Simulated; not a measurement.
# O4GdBi2I, r2SCAN: a self-consistent calculation at fixed positions

Program: an electronic-structure code (development build), plane waves with its own PAW datasets. The cell is a known structure type with other elements put in, at an estimated volume. It was generated, and needn't be a real material.

## Input

Lengths are in Å, energies in eV and positions fractional. Keys for the starting density, mixing and convergence are left out.

```yaml
crystal:
  lattice:
    - [3.977332, 0.0, 0.0]
    - [0.0, 3.977332, 0.0]
    - [0.0, 0.0, 9.72939]
  atoms:
    - { symbol: O, position: [0.5, 0.0, 0.855] }
    - { symbol: O, position: [0.0, 0.5, 0.855] }
    - { symbol: O, position: [0.5, 0.0, 0.145] }
    - { symbol: O, position: [0.0, 0.5, 0.145] }
    - { symbol: Gd, position: [0.0, 0.0, 0.0] }
    - { symbol: Bi, position: [0.5, 0.5, 0.7403] }
    - { symbol: Bi, position: [0.5, 0.5, 0.2597] }
    - { symbol: I, position: [0.0, 0.0, 0.5] }
kpoints:
  mp_grid: { grid: [5, 5, 2], shift: [0.0, 0.0, 0.5] }
magnetization:
  spin_polarized: false
scf:
  occupations: { method: fermi_dirac, width: 0.0549 }
  lower_state_search: standard
hamiltonian:
  pseudopotentials: { kind: paw }
  xc: r2scan
basis:
  ecutwfc: 500
```

## Result

- Free energy: -43967.8896 eV per cell, -5495.9862 eV per atom (its zero depends on the PAW datasets)
- Energy extrapolated to zero smearing: -43967.8534 eV per cell
- Valence electrons: 89
- k-points at the start of the run: 25 (the crystal's symmetry wasn't imposed)
- Spin: not polarised

Electrons near each atom are the smooth valence density's integral over a sphere (radii in Å: O 0.95, Gd 1.40, Bi 1.40, I 1.40). The spheres may overlap, only waves up to 11 Å⁻¹ are summed, and the values aren't ionic charges.

| Atom | Electrons |
|---|---|
| O 1 | 5.69 |
| O 2 | 5.68 |
| O 3 | 5.69 |
| O 4 | 5.68 |
| Gd 5 | 15.71 |
| Bi 6 | 12.62 |
| Bi 7 | 12.62 |
| I 8 | 15.14 |

Long-wave Fourier components of the smooth valence density, as its integral over the cell times exp(-iG·r), in electrons:

| h k l | d, Å | Re | Im |
|---|---|---|---|
| 0 0 1 | 9.729 | 13.5 | 0.00 |
| 0 0 2 | 4.865 | 0.09 | 0.00 |
| 0 1 0 | 3.977 | 5.41 | 0.00 |
| 1 0 0 | 3.977 | 5.40 | 0.00 |
| 0 1 1 | 3.682 | 1.61 | 0.00 |
| 0 1 -1 | 3.682 | 1.61 | 0.00 |
| 1 0 1 | 3.682 | 1.60 | 0.00 |
| 1 0 -1 | 3.682 | 1.60 | 0.00 |
| 0 0 3 | 3.243 | -14.0 | 0.00 |
| 0 1 2 | 3.079 | 37.0 | 0.00 |
| 0 1 -2 | 3.079 | 37.0 | 0.00 |
| 1 0 2 | 3.079 | 37.0 | 0.00 |
| 1 0 -2 | 3.079 | 37.0 | 0.00 |
| 1 1 0 | 2.812 | 16.6 | 0.00 |

This state isn't known to be the ground state.
